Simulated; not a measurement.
# SmIn4Rh2, PBE: a self-consistent calculation at fixed positions

Program: an electronic-structure code (development build), plane waves with its own PAW datasets. The cell is a crystal's, with a point defect. It was generated, and needn't be a real material.

## Input

Lengths are in Å, energies in eV and positions fractional. Keys for the starting density, mixing and convergence are left out.

```yaml
crystal:
  lattice:
    - [4.361946, -4.8e-05, -0.024316]
    - [2.181029, -5.006184, 0.011517]
    - [0.043754, 0.036982, -7.710552]
  atoms:
    - { symbol: Sm, position: [0.93104, 0.130335, 0.248748], spin: 1.03 }
    - { symbol: In, position: [0.357568, 0.287143, 0.933999] }
    - { symbol: In, position: [0.637278, 0.717711, 0.449724] }
    - { symbol: In, position: [0.639824, 0.719714, 0.055966] }
    - { symbol: In, position: [0.37729, 0.278828, 0.547843] }
    - { symbol: Rh, position: [0.8023, 0.435042, 0.746242], spin: -0.14 }
    - { symbol: Rh, position: [0.201407, 0.576402, 0.25914], spin: 0.14 }
kpoints:
  mp_grid: { grid: [5, 4, 3], shift: [0.0, 0.5, 0.0] }
magnetization:
  spin_polarized: true
scf:
  occupations: { method: fermi_dirac }
  lower_state_search: "off"
hamiltonian:
  pseudopotentials: { kind: paw }
  xc: pbe
basis:
  ecutwfc: 420
```

## Result

- Free energy: -43443.3976 eV per cell, -6206.1997 eV per atom (its zero depends on the PAW datasets)
- Valence electrons: 102
- Spin: collinear
- Total spin moment of the cell: about -5.7 μB

Electrons near each atom are the smooth valence density's integral over a sphere (radii in Å: Sm 1.40, In 1.40, Rh 1.40). The spheres may overlap, only waves up to 11 Å⁻¹ are summed, and the values aren't ionic charges. The spin moments are the program's own, from other spheres that don't overlap.

| Atom | Electrons | Spin moment, μB |
|---|---|---|
| Sm 1 | 13.82 | -5.49 |
| In 2 | 11.53 | 0.00 |
| In 3 | 11.60 | 0.00 |
| In 4 | 11.55 | 0.00 |
| In 5 | 11.58 | 0.00 |
| Rh 6 | 16.20 | 0.01 |
| Rh 7 | 16.41 | 0.07 |

Long-wave Fourier components of the smooth valence density, as its integral over the cell times exp(-iG·r), in electrons:

| h k l | d, Å | Re | Im |
|---|---|---|---|
| 0 0 1 | 7.710 | -1.78 | -13.7 |
| 0 1 0 | 5.006 | -25.7 | -8.03 |
| 0 1 -1 | 4.217 | -15.1 | 8.37 |
| 0 1 1 | 4.180 | 16.6 | -8.15 |
| 1 1 0 | 3.999 | -9.05 | -3.72 |
| 1 0 0 | 3.999 | -6.39 | 4.98 |
| 0 0 2 | 3.855 | -8.35 | 1.76 |
| 1 0 1 | 3.570 | -9.20 | -9.18 |
| 1 1 1 | 3.559 | 10.6 | -11.3 |
| 1 1 -1 | 3.540 | -11.5 | 9.58 |
| 1 0 -1 | 3.529 | 10.9 | 9.13 |
| 0 1 -2 | 3.068 | 8.07 | 7.55 |
| 0 1 2 | 3.040 | 9.58 | 5.01 |
| 1 0 2 | 2.795 | -24.8 | -2.79 |

This state isn't known to be the ground state. An open f shell has many self-consistent states, and a run often ends in a higher one.
